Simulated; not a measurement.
# Re2O12Co2Sr4, PBE +U: a self-consistent calculation at fixed positions

Program: an electronic-structure code (development build), plane waves with its own PAW datasets. The cell is a known structure type with other elements put in, at an estimated volume. It was generated, and needn't be a real material.

## Input

Lengths are in Å, energies in eV and positions fractional. Keys for the starting density, mixing and convergence are left out.

```yaml
crystal:
  lattice:
    - [0.0, 11.1250921, 0.0]
    - [5.56254605, 0.0, 0.0]
    - [2.78127303, 2.78127303, -3.95572892]
  atoms:
    - { symbol: Re, position: [0.0, 0.0, 0.0] }
    - { symbol: Re, position: [0.5, 0.0, 0.0] }
    - { symbol: O, position: [0.1233, 0.2466, 0.0] }
    - { symbol: O, position: [0.6233, 0.2466, 0.0] }
    - { symbol: O, position: [0.1233, 0.7534, 0.0] }
    - { symbol: O, position: [0.6233, 0.7534, 0.0] }
    - { symbol: O, position: [0.3767, 0.7534, 0.0] }
    - { symbol: O, position: [0.8767, 0.7534, 0.0] }
    - { symbol: O, position: [0.3767, 0.2466, 0.0] }
    - { symbol: O, position: [0.8767, 0.2466, 0.0] }
    - { symbol: Co, position: [0.25, 0.5, 0.0] }
    - { symbol: Co, position: [0.75, 0.5, 0.0] }
    - { symbol: O, position: [0.12355, 0.2471, 0.5058] }
    - { symbol: O, position: [0.62355, 0.2471, 0.5058] }
    - { symbol: O, position: [0.37645, 0.7529, 0.4942] }
    - { symbol: O, position: [0.87645, 0.7529, 0.4942] }
    - { symbol: Sr, position: [0.375, 0.25, 0.5] }
    - { symbol: Sr, position: [0.875, 0.25, 0.5] }
    - { symbol: Sr, position: [0.125, 0.75, 0.5] }
    - { symbol: Sr, position: [0.625, 0.75, 0.5] }
kpoints:
  mp_grid: { grid: [2, 4, 5], shift: [0.5, 0.5, 0.5] }
magnetization:
  spin_polarized: true
scf:
  occupations: { method: fermi_dirac }
hamiltonian:
  pseudopotentials: { kind: paw }
  xc: pbe
  hubbard:
    projectors: all-electron-ortho-atomic
    sites:
      - { species: Co, l: d, u_eff: 5.91 }
      - { species: Re, l: d, u_eff: 3.2 }
basis:
  ecutwfc: 420
```

## Result

- Free energy: -52974.7937 eV per cell, -2648.7397 eV per atom (its zero depends on the PAW datasets)
- Energy extrapolated to zero smearing: -52974.7621 eV per cell
- Valence electrons: 176
- k-points at the start of the run: 20 (the crystal's symmetry wasn't imposed)
- Spin: collinear
- Total spin moment of the cell: about 4.0 μB

Electrons near each atom are the smooth valence density's integral over a sphere (radii in Å: Re 1.40, O 0.95, Co 1.39, Sr 1.40). The spheres may overlap, only waves up to 11 Å⁻¹ are summed, and the values aren't ionic charges. The spin moments are the program's own, from other spheres that don't overlap.

| Atom | Electrons | Spin moment, μB |
|---|---|---|
| Re 1 | 14.47 | -0.45 |
| Re 2 | 14.47 | -0.45 |
| O 3 | 5.75 | 0.02 |
| O 4 | 5.75 | 0.02 |
| O 5 | 5.75 | 0.02 |
| O 6 | 5.75 | 0.02 |
| O 7 | 5.75 | 0.02 |
| O 8 | 5.75 | 0.02 |
| O 9 | 5.75 | 0.02 |
| O 10 | 5.75 | 0.02 |
| Co 11 | 17.01 | 2.56 |
| Co 12 | 17.01 | 2.56 |
| O 13 | 5.74 | 0.01 |
| O 14 | 5.74 | 0.01 |
| O 15 | 5.74 | 0.01 |
| O 16 | 5.74 | 0.01 |
| Sr 17 | 8.03 | -0.01 |
| Sr 18 | 8.03 | -0.01 |
| Sr 19 | 8.03 | -0.01 |
| Sr 20 | 8.03 | -0.01 |

Long-wave Fourier components of the smooth valence density, as the integral over the cell of the density times exp(-iG·r), in electrons:

| h k l | d, Å | Re | Im |
|---|---|---|---|
| 0 1 1 | 4.550 | -5.75 | 0.00 |
| 2 0 1 | 4.550 | -5.74 | 0.00 |
| 0 1 0 | 4.550 | -5.81 | 0.00 |
| 2 0 0 | 4.550 | -5.74 | 0.00 |
| 0 0 1 | 3.956 | 44.2 | 0.00 |
| 2 1 1 | 3.933 | 44.2 | 0.00 |
| 2 -1 0 | 3.933 | 44.2 | 0.00 |
| 2 1 2 | 2.789 | 38.5 | 0.00 |
| 2 -1 1 | 2.789 | 38.4 | 0.00 |
| 2 -1 -1 | 2.789 | 38.5 | 0.00 |
| 2 1 0 | 2.789 | 38.4 | 0.00 |
| 0 2 1 | 2.781 | 38.3 | 0.00 |
| 4 0 1 | 2.781 | 38.4 | 0.00 |
| 0 1 2 | 2.383 | -9.85 | 0.00 |

This state isn't known to be the ground state.
